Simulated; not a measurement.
# Ba3As4Li4, PBE: a self-consistent calculation at fixed positions

Program: an electronic-structure code (development build), plane waves with its own PAW datasets. The cell matches entry 2008761 of the Crystallography Open Database, at 1.021 times its volume per atom.

## Input

Lengths are in Å, energies in eV and positions fractional. Keys for the starting density, mixing and convergence are left out.

```yaml
crystal:
  lattice:
    - [0.0, 7.222974, 0.0]
    - [4.735838, 0.0, 0.0]
    - [2.367919, 3.611487, -7.875443]
  atoms:
    - { symbol: Ba, position: [0.0, 0.0, 0.0] }
    - { symbol: Ba, position: [0.6315, 0.1315, 0.737] }
    - { symbol: Ba, position: [0.3685, 0.8685, 0.263] }
    - { symbol: As, position: [0.67334, 0.5, 0.0] }
    - { symbol: As, position: [0.32666, 0.5, 0.0] }
    - { symbol: As, position: [0.21219, 0.21219, 0.57562] }
    - { symbol: As, position: [0.78781, 0.78781, 0.42438] }
    - { symbol: Li, position: [0.6221, 0.3211, 0.3578] }
    - { symbol: Li, position: [0.0201, 0.3211, 0.3578] }
    - { symbol: Li, position: [0.3779, 0.6789, 0.6422] }
    - { symbol: Li, position: [0.9799, 0.6789, 0.6422] }
kpoints:
  mp_grid: { grid: [3, 4, 3], shift: [0.0, 0.0, 0.5] }
magnetization:
  spin_polarized: false
scf:
  occupations: { method: fermi_dirac }
  lower_state_search: "off"
hamiltonian:
  pseudopotentials: { kind: paw }
  xc: pbe
basis:
  ecutwfc: 420
```

## Result

- Free energy: -38102.3658 eV per cell, -3463.8514 eV per atom (its zero depends on the PAW datasets)
- Energy extrapolated to zero smearing: -38102.3555 eV per cell
- Valence electrons: 102
- k-points at the start of the run: 14
- Spin: not polarised

Electrons near each atom are the smooth valence density's integral over a sphere (radii in Å: Ba 1.40, As 1.40, Li 1.40). The spheres may overlap, only waves up to 11 Å⁻¹ are summed, and the values aren't ionic charges.

| Atom | Electrons |
|---|---|
| Ba 1 | 7.38 |
| Ba 2 | 7.40 |
| Ba 3 | 7.40 |
| As 4 | 14.08 |
| As 5 | 14.08 |
| As 6 | 14.03 |
| As 7 | 14.03 |
| Li 8 | 2.63 |
| Li 9 | 2.63 |
| Li 10 | 2.63 |
| Li 11 | 2.63 |

Long-wave Fourier components of the smooth valence density, as the integral over the cell of the density times exp(-iG·r), in electrons:

| h k l | d, Å | Re | Im |
|---|---|---|---|
| 0 0 1 | 7.875 | 3.14 | 0.00 |
| 1 0 0 | 6.566 | -7.58 | 0.00 |
| 1 0 1 | 6.566 | -7.58 | 0.00 |
| 0 1 0 | 4.535 | -8.90 | 0.00 |
| 0 1 1 | 4.535 | -8.90 | 0.00 |
| 1 0 2 | 4.247 | -15.7 | 0.00 |
| 1 0 -1 | 4.247 | -15.7 | 0.00 |
| 1 1 1 | 3.961 | 26.9 | 0.00 |
| 1 -1 0 | 3.961 | 26.9 | 0.00 |
| 0 0 2 | 3.938 | 30.4 | 0.00 |
| 2 0 1 | 3.611 | 16.8 | 0.00 |
| 1 1 0 | 3.538 | -2.84 | 0.00 |
| 1 1 2 | 3.538 | -2.84 | 0.00 |
| 1 -1 1 | 3.538 | -2.84 | 0.00 |

This state isn't known to be the ground state.
